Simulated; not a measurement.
# LaSb, PBE: a self-consistent calculation at fixed positions

Program: an electronic-structure code (development build), plane waves with its own PAW datasets. The cell is a known structure type with other elements put in, at an estimated volume. It was generated, and needn't be a real material.

## Input

Lengths are in Å, energies in eV and positions fractional. Keys for the starting density, mixing and convergence are left out.

```yaml
crystal:
  lattice:
    - [0.0, 3.120767, 3.120767]
    - [3.120767, 0.0, 3.120767]
    - [3.120767, 3.120767, 0.0]
  atoms:
    - { symbol: La, position: [0.0, 0.0, 0.0] }
    - { symbol: Sb, position: [0.5, 0.5, 0.5] }
kpoints:
  mp_grid: { grid: [5, 5, 5], shift: [0.0, 0.0, 0.0] }
magnetization:
  spin_polarized: false
scf:
  occupations: { method: fermi_dirac }
  lower_state_search: "off"
hamiltonian:
  pseudopotentials: { kind: paw }
  xc: pbe
basis:
  ecutwfc: 420
```

## Result

- Free energy: -12736.8658 eV per cell, -6368.4329 eV per atom (its zero depends on the PAW datasets)
- Energy extrapolated to zero smearing: -12736.8570 eV per cell
- Valence electrons: 26
- k-points at the start of the run: 10
- Spin: not polarised

Electrons near each atom are the smooth valence density's integral over a sphere (radii in Å: La 1.40, Sb 1.40). The spheres may overlap, only waves up to 11 Å⁻¹ are summed, and the values aren't ionic charges.

| Atom | Electrons |
|---|---|
| La 1 | 8.27 |
| Sb 2 | 13.37 |

Long-wave Fourier components of the smooth valence density, as its integral over the cell times exp(-iG·r), in electrons:

| h k l | d, Å | Re | Im |
|---|---|---|---|
| 0 0 1 | 3.604 | -5.03 | 0.00 |
| 0 1 0 | 3.604 | -5.03 | 0.00 |
| 1 0 0 | 3.604 | -5.03 | 0.00 |
| 1 1 1 | 3.604 | -5.03 | 0.00 |
| 0 1 1 | 3.121 | 13.5 | 0.00 |
| 1 0 1 | 3.121 | 13.5 | 0.00 |
| 1 1 0 | 3.121 | 13.5 | 0.00 |
| 1 2 1 | 2.207 | 8.52 | 0.00 |
| 2 1 1 | 2.207 | 8.52 | 0.00 |
| 0 1 -1 | 2.207 | 8.52 | 0.00 |
| 1 0 -1 | 2.207 | 8.52 | 0.00 |
| 1 1 2 | 2.207 | 8.52 | 0.00 |
| 1 -1 0 | 2.207 | 8.52 | 0.00 |
| 1 1 -1 | 1.882 | -4.23 | 0.00 |

This state isn't known to be the ground state.
